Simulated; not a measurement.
# S8Co6Sr, r2SCAN: a self-consistent calculation at fixed positions

Program: an electronic-structure code (development build), plane waves with its own PAW datasets. The cell is a known structure type with other elements put in, at an estimated volume. It was generated, and needn't be a real material.

## Input

Lengths are in Å, energies in eV and positions fractional. Keys for the starting density, mixing and convergence are left out.

```yaml
crystal:
  lattice:
    - [6.30937144, 0.0, 0.0]
    - [0.11033424, 6.30841076, 0.0]
    - [0.11033424, 0.10842183, 6.30747792]
  atoms:
    - { symbol: S, position: [0.379, 0.1308, 0.7357] }
    - { symbol: S, position: [0.7357, 0.379, 0.1308] }
    - { symbol: S, position: [0.1308, 0.7357, 0.379] }
    - { symbol: S, position: [0.621, 0.8692, 0.2643] }
    - { symbol: S, position: [0.2643, 0.621, 0.8692] }
    - { symbol: S, position: [0.8692, 0.2643, 0.621] }
    - { symbol: S, position: [0.241, 0.241, 0.241] }
    - { symbol: S, position: [0.759, 0.759, 0.759] }
    - { symbol: Co, position: [0.229, 0.4192, 0.5631] }
    - { symbol: Co, position: [0.5631, 0.229, 0.4192] }
    - { symbol: Co, position: [0.4192, 0.5631, 0.229] }
    - { symbol: Co, position: [0.771, 0.5808, 0.4369] }
    - { symbol: Co, position: [0.4369, 0.771, 0.5808] }
    - { symbol: Co, position: [0.5808, 0.4369, 0.771] }
    - { symbol: Sr, position: [0.0, 0.0, 0.0] }
kpoints:
  mp_grid: { grid: [3, 3, 3], shift: [0.0, 0.0, 0.0] }
magnetization:
  spin_polarized: false
scf:
  occupations: { method: fermi_dirac }
  lower_state_search: "off"
hamiltonian:
  pseudopotentials: { kind: paw }
  xc: r2scan
basis:
  ecutwfc: 500
```

## Result

- Free energy: -41596.9811 eV per cell, -2773.1321 eV per atom (its zero depends on the PAW datasets)
- Energy extrapolated to zero smearing: -41596.7495 eV per cell
- Valence electrons: 160
- k-points at the start of the run: 6
- Spin: not polarised

Electrons near each atom are the smooth valence density's integral over a sphere (radii in Å: S 1.32, Co 1.39, Sr 1.40). The spheres may overlap, only waves up to 11 Å⁻¹ are summed, and the values aren't ionic charges.

| Atom | Electrons |
|---|---|
| S 1 | 5.38 |
| S 2 | 5.38 |
| S 3 | 5.38 |
| S 4 | 5.38 |
| S 5 | 5.38 |
| S 6 | 5.38 |
| S 7 | 5.37 |
| S 8 | 5.37 |
| Co 9 | 16.90 |
| Co 10 | 16.90 |
| Co 11 | 16.90 |
| Co 12 | 16.90 |
| Co 13 | 16.90 |
| Co 14 | 16.90 |
| Sr 15 | 8.11 |

Long-wave Fourier components of the smooth valence density, as its integral over the cell times exp(-iG·r), in electrons:

| h k l | d, Å | Re | Im |
|---|---|---|---|
| 1 0 0 | 6.308 | -45.0 | 0.00 |
| 0 0 1 | 6.308 | -45.0 | 0.00 |
| 0 1 0 | 6.308 | -45.0 | 0.00 |
| 0 1 1 | 4.499 | 21.1 | 0.00 |
| 1 0 1 | 4.499 | 21.1 | 0.00 |
| 1 1 0 | 4.499 | 21.1 | 0.00 |
| 1 -1 0 | 4.422 | 17.4 | 0.00 |
| 1 0 -1 | 4.422 | 17.4 | 0.00 |
| 0 1 -1 | 4.422 | 17.4 | 0.00 |
| 1 1 1 | 3.706 | 24.9 | 0.00 |
| 1 -1 1 | 3.621 | 11.9 | 0.00 |
| 1 1 -1 | 3.621 | 11.9 | 0.00 |
| 1 -1 -1 | 3.621 | 11.9 | 0.00 |
| 2 0 0 | 3.154 | 0.39 | 0.00 |

This state isn't known to be the ground state.
